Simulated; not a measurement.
# SCH4, B3LYP: a self-consistent calculation at fixed positions

Program: an electronic-structure code (development build), plane waves with its own PAW datasets. The system is an isolated atom, molecule or cluster in a periodic box.

## Input

Lengths are in Å, energies in eV and positions fractional. Keys for the starting density, mixing and convergence are left out.

```yaml
crystal:
  lattice:
    - [11.364225, 0.0, 0.0]
    - [0.0, 11.634595, 0.0]
    - [0.0, 0.0, 10.987803]
  atoms:
    - { symbol: S, position: [0.520977075, 0.400475625, 0.545098295] }
    - { symbol: C, position: [0.518438268, 0.544238329, 0.475605171] }
    - { symbol: H, position: [0.403770671, 0.394387689, 0.582396885] }
    - { symbol: H, position: [0.596229329, 0.552982111, 0.4180463] }
    - { symbol: H, position: [0.438257961, 0.547691093, 0.417603115] }
    - { symbol: H, position: [0.513696891, 0.605612311, 0.544637938] }
kpoints:
  mp_grid: { grid: [1, 1, 1], shift: [0, 0, 0] }
magnetization:
  spin_polarized: false
scf:
  occupations: { method: fixed }
hamiltonian:
  pseudopotentials: { kind: paw }
  xc: b3lyp
basis:
  ecutwfc: 420
```

## Result

- Free energy: -1224.0778 eV per cell, -204.0130 eV per atom (its zero depends on the PAW datasets)
- Valence electrons: 14
- k-points at the start of the run: 1
- Spin: not polarised

Electrons near each atom are the smooth valence density's integral over a sphere (radii in Å: S 1.32, C 1.06, H 0.66). The spheres may overlap, only waves up to 11 Å⁻¹ are summed, and the values aren't ionic charges.

| Atom | Electrons |
|---|---|
| S 1 | 5.57 |
| C 2 | 4.50 |
| H 3 | 0.72 |
| H 4 | 0.87 |
| H 5 | 0.85 |
| H 6 | 0.94 |

Long-wave Fourier components of the smooth valence density, as its integral over the cell times exp(-iG·r), in electrons:

| h k l | d, Å | Re | Im |
|---|---|---|---|
| 0 1 0 | 11.635 | -11.6 | -1.78 |
| 1 0 0 | 11.364 | -12.9 | 0.98 |
| 0 0 1 | 10.988 | -12.6 | 0.81 |
| 1 1 0 | 8.130 | 10.7 | 0.76 |
| 1 -1 0 | 8.130 | 10.8 | -2.43 |
| 0 1 1 | 7.988 | 11.9 | 1.10 |
| 0 1 -1 | 7.988 | 9.09 | 1.92 |
| 1 0 1 | 7.899 | 11.8 | -1.66 |
| 1 0 -1 | 7.899 | 11.6 | -0.15 |
| 1 1 1 | 6.535 | -11.0 | -0.15 |
| 1 1 -1 | 6.535 | -8.26 | -1.00 |
| 1 -1 1 | 6.535 | -8.65 | 2.49 |
| 1 -1 -1 | 6.535 | -11.0 | 1.75 |
| 0 2 0 | 5.817 | 6.21 | 1.78 |

This state isn't known to be the ground state.
